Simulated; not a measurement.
# Te4Au2Cl2, PBE: a self-consistent calculation at fixed positions

Program: an electronic-structure code (development build), plane waves with its own PAW datasets. The cell matches entry 1510090 of the Crystallography Open Database, at 0.993 times its volume per atom.

## Input

Lengths are in Å, energies in eV and positions fractional. Keys for the starting density, mixing and convergence are left out.

```yaml
crystal:
  lattice:
    - [4.010509, 0.0, 0.0]
    - [2.005255, -5.919491, 0.0]
    - [0.0, 0.0, -8.752288]
  atoms:
    - { symbol: Te, position: [0.61077, 0.77846, 0.94839] }
    - { symbol: Te, position: [0.38923, 0.22154, 0.44839] }
    - { symbol: Te, position: [0.38923, 0.22154, 0.05161] }
    - { symbol: Te, position: [0.61077, 0.77846, 0.55161] }
    - { symbol: Au, position: [0.08659, 0.82682, 0.75] }
    - { symbol: Au, position: [0.91341, 0.17318, 0.25] }
    - { symbol: Cl, position: [0.8391, 0.3218, 0.75] }
    - { symbol: Cl, position: [0.1609, 0.6782, 0.25] }
kpoints:
  mp_grid: { grid: [5, 3, 2], shift: [0.5, 0.0, 0.5] }
magnetization:
  spin_polarized: false
scf:
  occupations: { method: fermi_dirac }
  lower_state_search: "off"
hamiltonian:
  pseudopotentials: { kind: paw }
  xc: pbe
basis:
  ecutwfc: 420
```

## Result

- Free energy: -56379.3561 eV per cell, -7047.4195 eV per atom (its zero depends on the PAW datasets)
- Energy extrapolated to zero smearing: -56379.3471 eV per cell
- Valence electrons: 116
- k-points at the start of the run: 8
- Spin: not polarised

Electrons near each atom are the smooth valence density's integral over a sphere (radii in Å: Te 1.40, Au 1.40, Cl 1.28). The spheres may overlap, only waves up to 11 Å⁻¹ are summed, and the values aren't ionic charges.

| Atom | Electrons |
|---|---|
| Te 1 | 14.06 |
| Te 2 | 14.06 |
| Te 3 | 14.06 |
| Te 4 | 14.06 |
| Au 5 | 17.95 |
| Au 6 | 17.95 |
| Cl 7 | 6.15 |
| Cl 8 | 6.15 |

Long-wave Fourier components of the smooth valence density, as its integral over the cell times exp(-iG·r), in electrons:

| h k l | d, Å | Re | Im |
|---|---|---|---|
| 0 1 0 | 5.920 | 19.8 | 0.00 |
| 0 1 1 | 4.903 | -33.6 | 0.00 |
| 0 1 -1 | 4.903 | 33.6 | 0.00 |
| 0 0 2 | 4.376 | -1.91 | 0.00 |
| 1 0 0 | 3.799 | -5.47 | 0.00 |
| 1 1 0 | 3.799 | -5.47 | 0.00 |
| 0 1 2 | 3.519 | -2.50 | 0.00 |
| 0 1 -2 | 3.519 | -2.50 | 0.00 |
| 1 0 1 | 3.485 | -2.05 | 0.00 |
| 1 0 -1 | 3.485 | 2.05 | 0.00 |
| 1 1 1 | 3.485 | 2.05 | 0.00 |
| 1 1 -1 | 3.485 | -2.05 | 0.00 |
| 0 2 0 | 2.960 | -52.1 | 0.00 |
| 1 0 2 | 2.869 | -44.6 | 0.00 |

This state isn't known to be the ground state.
